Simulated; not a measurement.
# Br2, a composed functional: a self-consistent calculation at fixed positions

Program: an electronic-structure code (development build), plane waves with its own PAW datasets. The system is an isolated atom, molecule or cluster in a periodic box.

## Input

Lengths are in Å, energies in eV and positions fractional. Keys for the starting density, mixing and convergence are left out.

```yaml
crystal:
  lattice:
    - [11.117519, 0.0, 0.0]
    - [0.0, 12.118724, 0.0]
    - [0.0, 0.0, 11.224218]
  atoms:
    - { symbol: Br, position: [0.483189, 0.225855, 0.669752] }
    - { symbol: Br, position: [0.686981, 0.160358, 0.842041] }
kpoints:
  mp_grid: { grid: [1, 1, 1], shift: [0.0, 0.0, 0.0] }
magnetization:
  spin_polarized: false
scf:
  occupations: { method: fermi_dirac }
  lower_state_search: "off"
hamiltonian:
  pseudopotentials: { kind: paw }
  xc: { exchange: r2scan, correlation: pbesol }
basis:
  ecutwfc: 500
```

## Result

- Free energy: -5595.9462 eV per cell, -2797.9731 eV per atom (its zero depends on the PAW datasets)
- Energy extrapolated to zero smearing: -5595.8925 eV per cell
- Valence electrons: 14
- k-points at the start of the run: 1
- Spin: not polarised

Electrons near each atom are the smooth valence density's integral over a sphere (radii in Å: Br 1.40). The spheres may overlap, only waves up to 11 Å⁻¹ are summed, and the values aren't ionic charges.

| Atom | Electrons |
|---|---|
| Br 1 | 5.73 |
| Br 2 | 5.73 |

Long-wave Fourier components of the smooth valence density, as its integral over the cell times exp(-iG·r), in electrons:

| h k l | d, Å | Re | Im |
|---|---|---|---|
| 0 1 0 | 12.119 | 4.52 | -12.1 |
| 0 0 1 | 11.224 | 0.42 | 11.3 |
| 1 0 0 | 11.117 | -9.07 | 5.37 |
| 0 1 1 | 8.235 | 11.0 | 3.67 |
| 0 1 -1 | 8.235 | -8.43 | -3.51 |
| 1 1 0 | 8.192 | 1.97 | 11.0 |
| 1 -1 0 | 8.192 | -6.44 | -5.19 |
| 1 0 1 | 7.899 | -2.59 | -4.02 |
| 1 0 -1 | 7.899 | 5.77 | 10.6 |
| 1 1 1 | 6.617 | -6.42 | 1.40 |
| 1 1 -1 | 6.617 | 11.3 | -1.59 |
| 1 -1 1 | 6.617 | 1.34 | -1.80 |
| 1 -1 -1 | 6.617 | -7.18 | 8.26 |
| 0 2 0 | 6.059 | -7.66 | -6.65 |

This state isn't known to be the ground state.
